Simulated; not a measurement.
# TbIn5Co, a composed functional: a self-consistent calculation at fixed positions

Program: an electronic-structure code (development build), plane waves with its own PAW datasets. The cell is a known structure type with other elements put in, at an estimated volume. It was generated, and needn't be a real material.

## Input

Lengths are in Å, energies in eV and positions fractional. Keys for the starting density, mixing and convergence are left out.

```yaml
crystal:
  lattice:
    - [4.535667, 0.0, 0.0]
    - [0.0, 4.535667, 0.0]
    - [0.0, 0.0, 7.394958]
  atoms:
    - { symbol: Tb, position: [0.0, 0.0, 0.0] }
    - { symbol: In, position: [0.5, 0.5, 0.0] }
    - { symbol: In, position: [0.5, 0.0, 0.30469] }
    - { symbol: In, position: [0.0, 0.5, 0.30469] }
    - { symbol: In, position: [0.5, 0.0, 0.69531] }
    - { symbol: In, position: [0.0, 0.5, 0.69531] }
    - { symbol: Co, position: [0.0, 0.0, 0.5] }
kpoints:
  mp_grid: { grid: [4, 4, 3], shift: [0.5, 0.5, 0.0] }
magnetization:
  spin_polarized: false
scf:
  occupations: { method: fermi_dirac, width: 0.0146 }
  lower_state_search: "off"
hamiltonian:
  pseudopotentials: { kind: paw }
  xc:
    exchange: { pbe: { weight: 1.0, kappa: 1.046, mu: 0.1709 } }
    correlation: { pbe: { weight: 1.0, beta: 0.0443 } }
basis:
  ecutwfc: 420
```

## Result

- Free energy: -42861.2779 eV per cell, -6123.0397 eV per atom (its zero depends on the PAW datasets)
- Energy extrapolated to zero smearing: -42861.2579 eV per cell
- Valence electrons: 101
- k-points at the start of the run: 6
- Spin: not polarised

Electrons near each atom are the smooth valence density's integral over a sphere (radii in Å: Tb 1.40, In 1.40, Co 1.39). The spheres may overlap, only waves up to 11 Å⁻¹ are summed, and the values aren't ionic charges.

| Atom | Electrons |
|---|---|
| Tb 1 | 16.96 |
| In 2 | 11.53 |
| In 3 | 11.58 |
| In 4 | 11.58 |
| In 5 | 11.58 |
| In 6 | 11.58 |
| Co 7 | 16.68 |

Long-wave Fourier components of the smooth valence density, as its integral over the cell times exp(-iG·r), in electrons:

| h k l | d, Å | Re | Im |
|---|---|---|---|
| 0 0 1 | 7.395 | -2.95 | 0.00 |
| 0 1 0 | 4.536 | 19.8 | 0.00 |
| 1 0 0 | 4.536 | 19.8 | 0.00 |
| 0 1 1 | 3.866 | -9.56 | 0.00 |
| 0 1 -1 | 3.866 | -9.56 | 0.00 |
| 1 0 1 | 3.866 | -9.56 | 0.00 |
| 1 0 -1 | 3.866 | -9.56 | 0.00 |
| 0 0 2 | 3.697 | 8.81 | 0.00 |
| 1 1 0 | 3.207 | 1.21 | 0.00 |
| 1 -1 0 | 3.207 | 1.21 | 0.00 |
| 1 1 1 | 2.942 | 16.3 | 0.00 |
| 1 1 -1 | 2.942 | 16.3 | 0.00 |
| 1 -1 1 | 2.942 | 16.3 | 0.00 |
| 1 -1 -1 | 2.942 | 16.3 | 0.00 |

This state isn't known to be the ground state.
